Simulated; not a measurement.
# Sb4Os11RuFe2, PBE: a self-consistent calculation at fixed positions

Program: an electronic-structure code (development build), plane waves with its own PAW datasets. The cell is a crystal's, with a point defect. It was generated, and needn't be a real material.

## Input

Lengths are in Å, energies in eV and positions fractional. Keys for the starting density, mixing and convergence are left out.

```yaml
crystal:
  lattice:
    - [6.972357, 0.004069, 0.00537]
    - [-3.479892, 6.078128, 3.604862]
    - [0.005525, 0.027068, 7.169526]
  atoms:
    - { symbol: Sb, position: [0.358463, 0.685636, 0.127685] }
    - { symbol: Sb, position: [0.284535, 0.643074, 0.679576] }
    - { symbol: Sb, position: [0.672596, 0.34112, 0.332089] }
    - { symbol: Sb, position: [0.647469, 0.302398, 0.835355] }
    - { symbol: Os, position: [0.240133, 0.035827, 0.955765] }
    - { symbol: Os, position: [0.252451, 0.003091, 0.479101] }
    - { symbol: Os, position: [0.750798, 0.767873, 0.109744] }
    - { symbol: Os, position: [0.743615, 0.783224, 0.615935] }
    - { symbol: Os, position: [0.02196, 0.252141, 0.353523] }
    - { symbol: Os, position: [0.009575, 0.276355, 0.860571] }
    - { symbol: Os, position: [0.546952, 0.986614, 0.266164] }
    - { symbol: Ru, position: [0.59096, 0.985323, 0.752164] }
    - { symbol: Os, position: [0.407731, 0.392505, 0.050355] }
    - { symbol: Os, position: [0.425481, 0.44633, 0.530648] }
    - { symbol: Os, position: [0.012222, 0.624602, 0.453294] }
    - { symbol: Os, position: [0.97515, 0.554252, 0.985744] }
    - { symbol: Fe, position: [0.004727, 0.015682, 0.243824] }
    - { symbol: Fe, position: [0.014677, 0.027805, 0.722761] }
kpoints:
  mp_grid: { grid: [3, 3, 3], shift: [0.5, 0.5, 0.0] }
magnetization:
  spin_polarized: false
scf:
  occupations: { method: fermi_dirac }
  lower_state_search: "off"
hamiltonian:
  pseudopotentials: { kind: paw }
  xc: pbe
basis:
  ecutwfc: 420
```

## Result

- Free energy: -165988.3618 eV per cell, -9221.5757 eV per atom (its zero depends on the PAW datasets)
- Energy extrapolated to zero smearing: -165987.9151 eV per cell
- Valence electrons: 284
- k-points at the start of the run: 14
- Spin: not polarised

Electrons near each atom are the smooth valence density's integral over a sphere (radii in Å: Sb 1.40, Os 1.40, Ru 1.40, Fe 1.40). The spheres may overlap, only waves up to 11 Å⁻¹ are summed, and the values aren't ionic charges.

| Atom | Electrons |
|---|---|
| Sb 1 | 13.51 |
| Sb 2 | 13.81 |
| Sb 3 | 13.45 |
| Sb 4 | 13.48 |
| Os 5 | 14.85 |
| Os 6 | 14.87 |
| Os 7 | 14.76 |
| Os 8 | 14.65 |
| Os 9 | 14.85 |
| Os 10 | 15.01 |
| Os 11 | 14.70 |
| Ru 12 | 15.17 |
| Os 13 | 14.72 |
| Os 14 | 14.67 |
| Os 15 | 14.70 |
| Os 16 | 14.79 |
| Fe 17 | 16.37 |
| Fe 18 | 16.33 |

Long-wave Fourier components of the smooth valence density, as its integral over the cell times exp(-iG·r), in electrons:

| h k l | d, Å | Re | Im |
|---|---|---|---|
| 0 1 1 | 6.193 | -3.93 | -5.18 |
| 0 0 1 | 6.152 | 1.09 | -0.04 |
| 0 1 0 | 6.066 | 15.1 | -4.99 |
| 1 0 0 | 6.048 | 10.7 | -6.47 |
| 1 -1 0 | 6.042 | 13.7 | 5.71 |
| 1 0 1 | 5.002 | -1.02 | 2.30 |
| 1 -1 -1 | 4.995 | 4.70 | 5.22 |
| 1 1 1 | 3.871 | -14.9 | -4.69 |
| 1 -2 -1 | 3.864 | 6.79 | -8.46 |
| 1 -1 1 | 3.848 | -7.92 | -1.09 |
| 1 0 -1 | 3.848 | -3.57 | 0.59 |
| 0 1 2 | 3.585 | 13.0 | 16.3 |
| 0 2 1 | 3.534 | -3.45 | 4.90 |
| 0 1 -1 | 3.511 | -6.34 | -7.98 |

This state isn't known to be the ground state.
